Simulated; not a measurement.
# Ge4Rh4Lu4, PBEsol with spin-orbit coupling: a self-consistent calculation at fixed positions

Program: an electronic-structure code (development build), plane waves with its own PAW datasets. The cell is strained, with displaced atoms. It was generated, and needn't be a real material.

## Input

Lengths are in Å, energies in eV and positions fractional. Keys for the starting density, mixing and convergence are left out.

```yaml
crystal:
  lattice:
    - [6.766481, 0.001499, 0.004691]
    - [0.000938, 4.231244, 0.020387]
    - [0.005218, 0.036233, 7.54314]
  atoms:
    - { symbol: Ge, position: [0.788386, 0.207885, 0.612636] }
    - { symbol: Ge, position: [0.730077, 0.757435, 0.15213] }
    - { symbol: Ge, position: [0.323547, 0.245591, 0.918995] }
    - { symbol: Ge, position: [0.194134, 0.752208, 0.385666] }
    - { symbol: Rh, position: [0.1442, 0.278932, 0.559155] }
    - { symbol: Rh, position: [0.358855, 0.761228, 0.052983] }
    - { symbol: Rh, position: [0.664595, 0.215531, 0.934102] }
    - { symbol: Rh, position: [0.812571, 0.746089, 0.450732] }
    - { symbol: Lu, position: [0.4841, 0.24946, 0.272996] }
    - { symbol: Lu, position: [0.951385, 0.714691, 0.793607] }
    - { symbol: Lu, position: [0.018449, 0.221567, 0.213163] }
    - { symbol: Lu, position: [0.500039, 0.748032, 0.703847] }
kpoints:
  mp_grid: { grid: [3, 4, 3], shift: [0.0, 0.0, 0.0] }
magnetization:
  noncollinear: true
  spin_orbit: true
scf:
  occupations: { method: methfessel_paxton, width: 0.0592 }
hamiltonian:
  pseudopotentials: { kind: paw_fr }
  xc: pbesol
basis:
  ecutwfc: 420
```

## Result

- Free energy: -100898.9751 eV per cell, -8408.2479 eV per atom (its zero depends on the PAW datasets)
- Energy extrapolated to zero smearing: -100898.9748 eV per cell
- Valence electrons: 224
- k-points at the start of the run: 19
- Spin: spinor wavefunctions, with every site's spin moment under 0.01 μB

Electrons near each atom are the smooth valence density's integral over a sphere (radii in Å: Ge 1.40, Rh 1.40, Lu 1.40). The spheres may overlap, only waves up to 11 Å⁻¹ are summed, and the values aren't ionic charges.

| Atom | Electrons |
|---|---|
| Ge 1 | 13.49 |
| Ge 2 | 13.33 |
| Ge 3 | 13.53 |
| Ge 4 | 13.27 |
| Rh 5 | 16.38 |
| Rh 6 | 16.55 |
| Rh 7 | 16.50 |
| Rh 8 | 16.62 |
| Lu 9 | 23.03 |
| Lu 10 | 23.00 |
| Lu 11 | 23.04 |
| Lu 12 | 22.99 |

Long-wave Fourier components of the smooth valence density, as the integral over the cell of the density times exp(-iG·r), in electrons:

| h k l | d, Å | Re | Im |
|---|---|---|---|
| 0 0 1 | 7.543 | 0.45 | -3.26 |
| 1 0 0 | 6.766 | -3.16 | 7.04 |
| 1 0 1 | 5.040 | -31.2 | -3.89 |
| 1 0 -1 | 5.033 | -8.75 | -1.54 |
| 0 1 0 | 4.231 | 4.04 | 0.73 |
| 0 0 2 | 3.771 | -25.3 | -4.33 |
| 0 1 1 | 3.705 | -24.8 | -11.4 |
| 0 1 -1 | 3.675 | 32.1 | 0.93 |
| 1 1 0 | 3.588 | -14.1 | 3.49 |
| 1 -1 0 | 3.587 | 7.45 | 4.96 |
| 2 0 0 | 3.383 | 16.7 | 11.8 |
| 1 0 2 | 3.296 | 7.79 | -5.29 |
| 1 0 -2 | 3.292 | -8.62 | -9.35 |
| 1 1 1 | 3.252 | 3.76 | 0.49 |

This state isn't known to be the ground state.
